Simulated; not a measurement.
# PbLu3, r2SCAN: a self-consistent calculation at fixed positions

Program: an electronic-structure code (development build), plane waves with its own PAW datasets. The cell is a known structure type with other elements put in, then strained and with its atoms displaced. It was generated, and needn't be a real material.

## Input

Lengths are in Å, energies in eV and positions fractional. Keys for the starting density, mixing and convergence are left out.

```yaml
crystal:
  lattice:
    - [4.771551, -0.062358, -0.083597]
    - [-0.062358, 4.660932, 0.063955]
    - [-0.083597, 0.063955, 4.836637]
  atoms:
    - { symbol: Pb, position: [0.010553, 0.042663, 0.991582] }
    - { symbol: Lu, position: [0.97524, 0.475929, 0.479657] }
    - { symbol: Lu, position: [0.501823, 0.976429, 0.507162] }
    - { symbol: Lu, position: [0.495493, 0.505853, 0.971363] }
kpoints:
  mp_grid: { grid: [4, 4, 4], shift: [0.5, 0.5, 0.0] }
magnetization:
  spin_polarized: false
scf:
  occupations: { method: fermi_dirac }
  lower_state_search: "off"
hamiltonian:
  pseudopotentials: { kind: paw }
  xc: r2scan
basis:
  ecutwfc: 500
```

## Result

- Free energy: -56152.7519 eV per cell, -14038.1880 eV per atom (its zero depends on the PAW datasets)
- Energy extrapolated to zero smearing: -56152.6640 eV per cell
- Valence electrons: 89
- k-points at the start of the run: 32
- Spin: not polarised

Electrons near each atom are the smooth valence density's integral over a sphere (radii in Å: Pb 1.40, Lu 1.40). The spheres may overlap, only waves up to 11 Å⁻¹ are summed, and the values aren't ionic charges.

| Atom | Electrons |
|---|---|
| Pb 1 | 12.20 |
| Lu 2 | 22.90 |
| Lu 3 | 22.90 |
| Lu 4 | 22.89 |

Long-wave Fourier components of the smooth valence density, as its integral over the cell times exp(-iG·r), in electrons:

| h k l | d, Å | Re | Im |
|---|---|---|---|
| 0 0 1 | 4.833 | -10.6 | 2.63 |
| 1 0 0 | 4.768 | -10.6 | 2.21 |
| 0 1 0 | 4.659 | -10.7 | -2.11 |
| 1 0 -1 | 3.454 | -9.64 | 1.87 |
| 0 1 1 | 3.399 | -10.4 | -1.27 |
| 1 -1 0 | 3.376 | -9.71 | 5.69 |
| 1 0 1 | 3.338 | -8.61 | -9.98 |
| 0 1 -1 | 3.311 | -9.34 | -1.76 |
| 1 1 0 | 3.290 | -9.11 | -10.7 |
| 1 -1 -1 | 2.826 | 56.2 | -4.78 |
| 1 1 -1 | 2.726 | 53.8 | 0.23 |
| 1 1 1 | 2.713 | 52.9 | 9.15 |
| 1 -1 1 | 2.713 | 53.8 | 4.43 |
| 0 0 2 | 2.417 | 48.7 | 8.22 |

This state isn't known to be the ground state.
